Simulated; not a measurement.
# Br, HSE06 with spin-orbit coupling: a self-consistent calculation at fixed positions

Program: an electronic-structure code (development build), plane waves with its own PAW datasets. The cell is a known structure type with other elements put in, at an estimated volume. It was generated, and needn't be a real material.

## Input

Lengths are in Å, energies in eV and positions fractional. Keys for the starting density, mixing and convergence are left out.

```yaml
crystal:
  lattice:
    - [0.0, 2.528601, 2.528601]
    - [2.528601, 0.0, 2.528601]
    - [2.528601, 2.528601, 0.0]
  atoms:
    - { symbol: Br, position: [0.0, 0.0, 0.0] }
kpoints:
  mp_grid: { grid: [4, 4, 4], shift: [0, 0, 0] }
magnetization:
  noncollinear: true
  spin_orbit: true
scf:
  occupations: { method: fermi_dirac }
hamiltonian:
  pseudopotentials: { kind: paw_fr }
  xc: hse06
basis:
  ecutwfc: 420
```

## Result

The hybrid ran on the mesh above. Its free energy and density were then corrected to a 6×6×6 mesh, by adding the change that a PBE run showed between the two meshes.

- Free energy: -2783.1781 eV per cell, -2783.1781 eV per atom (its zero depends on the PAW datasets)
- Valence electrons: 7
- k-points at the start of the run: 8
- Spin: spinor wavefunctions, with every site's spin moment under 0.01 μB

Electrons near each atom are the smooth valence density's integral over a sphere (radii in Å: Br 1.40). The spheres may overlap, only waves up to 11 Å⁻¹ are summed, and the values aren't ionic charges.

| Atom | Electrons |
|---|---|
| Br 1 | 5.70 |

Long-wave Fourier components of the smooth valence density, as its integral over the cell times exp(-iG·r), in electrons:

| h k l | d, Å | Re | Im |
|---|---|---|---|
| 0 0 1 | 2.920 | 2.60 | 0.00 |
| 0 1 0 | 2.920 | 2.60 | 0.00 |
| 1 0 0 | 2.920 | 2.60 | 0.00 |
| 1 1 1 | 2.920 | 2.60 | 0.00 |
| 0 1 1 | 2.529 | 1.85 | 0.00 |
| 1 0 1 | 2.529 | 1.85 | 0.00 |
| 1 1 0 | 2.529 | 1.85 | 0.00 |
| 0 1 -1 | 1.788 | 0.34 | 0.00 |
| 1 0 -1 | 1.788 | 0.34 | 0.00 |
| 1 1 2 | 1.788 | 0.34 | 0.00 |
| 1 2 1 | 1.788 | 0.34 | 0.00 |
| 1 -1 0 | 1.788 | 0.34 | 0.00 |
| 2 1 1 | 1.788 | 0.34 | 0.00 |
| 0 1 2 | 1.525 | -0.07 | 0.00 |

A later search on this cell and these settings reached a lower state, so the state above isn't the ground state.
